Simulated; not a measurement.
# ReNi2F6, PBE with spin-orbit coupling: a self-consistent calculation at fixed positions

Program: an electronic-structure code (development build), plane waves with its own PAW datasets. The cell is a known structure type with other elements put in, then strained and with its atoms displaced. It was generated, and needn't be a real material.

## Input

Lengths are in Å, energies in eV and positions fractional. Keys for the starting density, mixing and convergence are left out.

```yaml
crystal:
  lattice:
    - [3.264149, 5.300847, 0.005187]
    - [-3.285367, 5.313098, -0.061321]
    - [0.051747, -0.025216, 4.589107]
  atoms:
    - { symbol: Re, position: [0.995822, 0.999582, 0.012197] }
    - { symbol: Ni, position: [0.673065, 0.644105, 0.690592] }
    - { symbol: Ni, position: [0.356993, 0.337542, 0.309676] }
    - { symbol: F, position: [0.32292, 0.835805, 0.199043] }
    - { symbol: F, position: [0.829621, 0.322031, 0.244701] }
    - { symbol: F, position: [0.86287, 0.848538, 0.228058] }
    - { symbol: F, position: [0.155016, 0.162125, 0.778281] }
    - { symbol: F, position: [0.158713, 0.68934, 0.766544] }
    - { symbol: F, position: [0.712225, 0.154905, 0.778088] }
kpoints:
  mp_grid: { grid: [3, 3, 4], shift: [0.0, 0.5, 0.5] }
magnetization:
  noncollinear: true
  spin_orbit: true
scf:
  occupations: { method: fermi_dirac, width: 0.0142 }
hamiltonian:
  pseudopotentials: { kind: paw_fr }
  xc: pbe
basis:
  ecutwfc: 420
```

## Result

- Free energy: -27415.6894 eV per cell, -3046.1877 eV per atom (its zero depends on the PAW datasets)
- Energy extrapolated to zero smearing: -27415.6739 eV per cell
- Valence electrons: 93
- k-points at the start of the run: 18
- Spin: spinor wavefunctions, with every site's spin moment under 0.01 μB

Electrons near each atom are the smooth valence density's integral over a sphere (radii in Å: Re 1.40, Ni 1.38, F 0.96). The spheres may overlap, only waves up to 11 Å⁻¹ are summed, and the values aren't ionic charges.

| Atom | Electrons |
|---|---|
| Re 1 | 14.00 |
| Ni 2 | 16.66 |
| Ni 3 | 16.66 |
| F 4 | 6.65 |
| F 5 | 6.64 |
| F 6 | 6.75 |
| F 7 | 6.65 |
| F 8 | 6.64 |
| F 9 | 6.69 |

Long-wave Fourier components of the smooth valence density, as its integral over the cell times exp(-iG·r), in electrons:

| h k l | d, Å | Re | Im |
|---|---|---|---|
| 0 1 0 | 5.582 | 2.44 | -0.91 |
| 1 0 0 | 5.564 | 4.54 | 2.19 |
| 1 1 0 | 5.307 | 10.9 | 0.44 |
| 0 0 1 | 4.588 | 5.46 | -0.62 |
| 0 1 -1 | 3.587 | 31.2 | 2.84 |
| 1 0 1 | 3.562 | 1.62 | 0.86 |
| 1 0 -1 | 3.518 | 29.2 | -3.92 |
| 0 1 1 | 3.504 | 3.73 | -0.25 |
| 1 1 -1 | 3.489 | -2.67 | 1.28 |
| 1 1 1 | 3.453 | 31.6 | -2.29 |
| 1 -1 0 | 3.274 | 25.5 | -3.59 |
| 1 2 0 | 3.117 | 24.7 | 1.95 |
| 2 1 0 | 3.108 | 25.4 | 0.88 |
| 0 2 0 | 2.791 | -17.1 | -0.52 |

This state isn't known to be the ground state.
